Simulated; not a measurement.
# As2Rb2Pb, PBE with spin-orbit coupling: a self-consistent calculation at fixed positions

Program: an electronic-structure code (development build), plane waves with its own PAW datasets. The cell is a known structure type with other elements put in, at an estimated volume. It was generated, and needn't be a real material.

## Input

Lengths are in Å, energies in eV and positions fractional. Keys for the starting density, mixing and convergence are left out.

```yaml
crystal:
  lattice:
    - [0.0, 4.471365, 0.0]
    - [4.471365, 0.0, 0.0]
    - [2.235682, 2.235682, -7.681436]
  atoms:
    - { symbol: As, position: [0.138, 0.138, 0.724] }
    - { symbol: As, position: [0.862, 0.862, 0.276] }
    - { symbol: Rb, position: [0.338, 0.338, 0.324] }
    - { symbol: Rb, position: [0.662, 0.662, 0.676] }
    - { symbol: Pb, position: [0.0, 0.0, 0.0] }
kpoints:
  mp_grid: { grid: [4, 4, 3], shift: [0.0, 0.0, 0.5] }
magnetization:
  noncollinear: true
  spin_orbit: true
scf:
  occupations: { method: fermi_dirac, width: 0.1346 }
hamiltonian:
  pseudopotentials: { kind: paw_fr }
  xc: pbe
basis:
  ecutwfc: 420
```

## Result

- Free energy: -28189.8921 eV per cell, -5637.9784 eV per atom (its zero depends on the PAW datasets)
- Energy extrapolated to zero smearing: -28189.8743 eV per cell
- Valence electrons: 62
- k-points at the start of the run: 17
- Spin: spinor wavefunctions, with every site's spin moment under 0.01 μB

Electrons near each atom are the smooth valence density's integral over a sphere (radii in Å: As 1.40, Rb 1.40, Pb 1.40). The spheres may overlap, only waves up to 11 Å⁻¹ are summed, and the values aren't ionic charges.

| Atom | Electrons |
|---|---|
| As 1 | 14.58 |
| As 2 | 14.58 |
| Rb 3 | 7.56 |
| Rb 4 | 7.56 |
| Pb 5 | 12.79 |

Long-wave Fourier components of the smooth valence density, as its integral over the cell times exp(-iG·r), in electrons:

| h k l | d, Å | Re | Im |
|---|---|---|---|
| 0 0 1 | 7.681 | 0.90 | 0.00 |
| 0 1 1 | 4.293 | 19.7 | 0.00 |
| 1 0 1 | 4.293 | 19.7 | 0.00 |
| 0 1 0 | 4.293 | 19.7 | 0.00 |
| 1 0 0 | 4.293 | 19.7 | 0.00 |
| 0 0 2 | 3.841 | -19.7 | 0.00 |
| 0 1 2 | 3.368 | -0.78 | 0.00 |
| 0 1 -1 | 3.368 | -0.78 | 0.00 |
| 1 0 2 | 3.368 | -0.78 | 0.00 |
| 1 0 -1 | 3.368 | -0.78 | 0.00 |
| 1 1 1 | 3.162 | 37.6 | 0.00 |
| 1 -1 0 | 3.162 | 37.6 | 0.00 |
| 1 1 0 | 2.924 | 0.40 | 0.00 |
| 1 1 2 | 2.924 | 0.40 | 0.00 |

This state isn't known to be the ground state.
